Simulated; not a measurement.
# Ag2Mn2, PBE: a self-consistent calculation at fixed positions

Program: an electronic-structure code (development build), plane waves with its own PAW datasets. The cell is a known structure type with other elements put in, at an estimated volume. It was generated, and needn't be a real material.

## Input

Lengths are in Å, energies in eV and positions fractional. Keys for the starting density, mixing and convergence are left out.

```yaml
crystal:
  lattice:
    - [4.640054, 0.0, 0.0]
    - [0.0, 2.991732, 0.0]
    - [0.0, 0.0, 4.892123]
  atoms:
    - { symbol: Ag, position: [0.25, 0.0, 0.177] }
    - { symbol: Ag, position: [0.75, 0.0, 0.823] }
    - { symbol: Mn, position: [0.25, 0.5, 0.682] }
    - { symbol: Mn, position: [0.75, 0.5, 0.318] }
kpoints:
  mp_grid: { grid: [4, 6, 4], shift: [0.0, 0.0, 0.0] }
magnetization:
  spin_polarized: false
scf:
  occupations: { method: fermi_dirac }
  lower_state_search: "off"
hamiltonian:
  pseudopotentials: { kind: paw }
  xc: pbe
basis:
  ecutwfc: 420
```

## Result

- Free energy: -22974.5827 eV per cell, -5743.6457 eV per atom (its zero depends on the PAW datasets)
- Energy extrapolated to zero smearing: -22974.4172 eV per cell
- Valence electrons: 68
- k-points at the start of the run: 36
- Spin: not polarised

Electrons near each atom are the smooth valence density's integral over a sphere (radii in Å: Ag 1.40, Mn 1.40). The spheres may overlap, only waves up to 11 Å⁻¹ are summed, and the values aren't ionic charges.

| Atom | Electrons |
|---|---|
| Ag 1 | 18.11 |
| Ag 2 | 18.11 |
| Mn 3 | 14.09 |
| Mn 4 | 14.09 |

Long-wave Fourier components of the smooth valence density, as its integral over the cell times exp(-iG·r), in electrons:

| h k l | d, Å | Re | Im |
|---|---|---|---|
| 0 0 1 | 4.892 | 3.57 | 0.00 |
| 1 0 1 | 3.367 | -4.29 | 0.00 |
| 1 0 -1 | 3.367 | 4.29 | 0.00 |
| 0 1 0 | 2.992 | 4.51 | 0.00 |
| 0 1 1 | 2.552 | 17.4 | 0.00 |
| 0 1 -1 | 2.552 | 17.4 | 0.00 |
| 0 0 2 | 2.446 | -24.5 | 0.00 |
| 2 0 0 | 2.320 | -37.1 | 0.00 |
| 1 1 1 | 2.236 | -32.3 | 0.00 |
| 1 1 -1 | 2.236 | 32.3 | 0.00 |
| 1 -1 1 | 2.236 | -32.3 | 0.00 |
| 1 -1 -1 | 2.236 | 32.3 | 0.00 |
| 1 0 2 | 2.164 | -26.8 | 0.00 |
| 1 0 -2 | 2.164 | 26.8 | 0.00 |

This state isn't known to be the ground state.
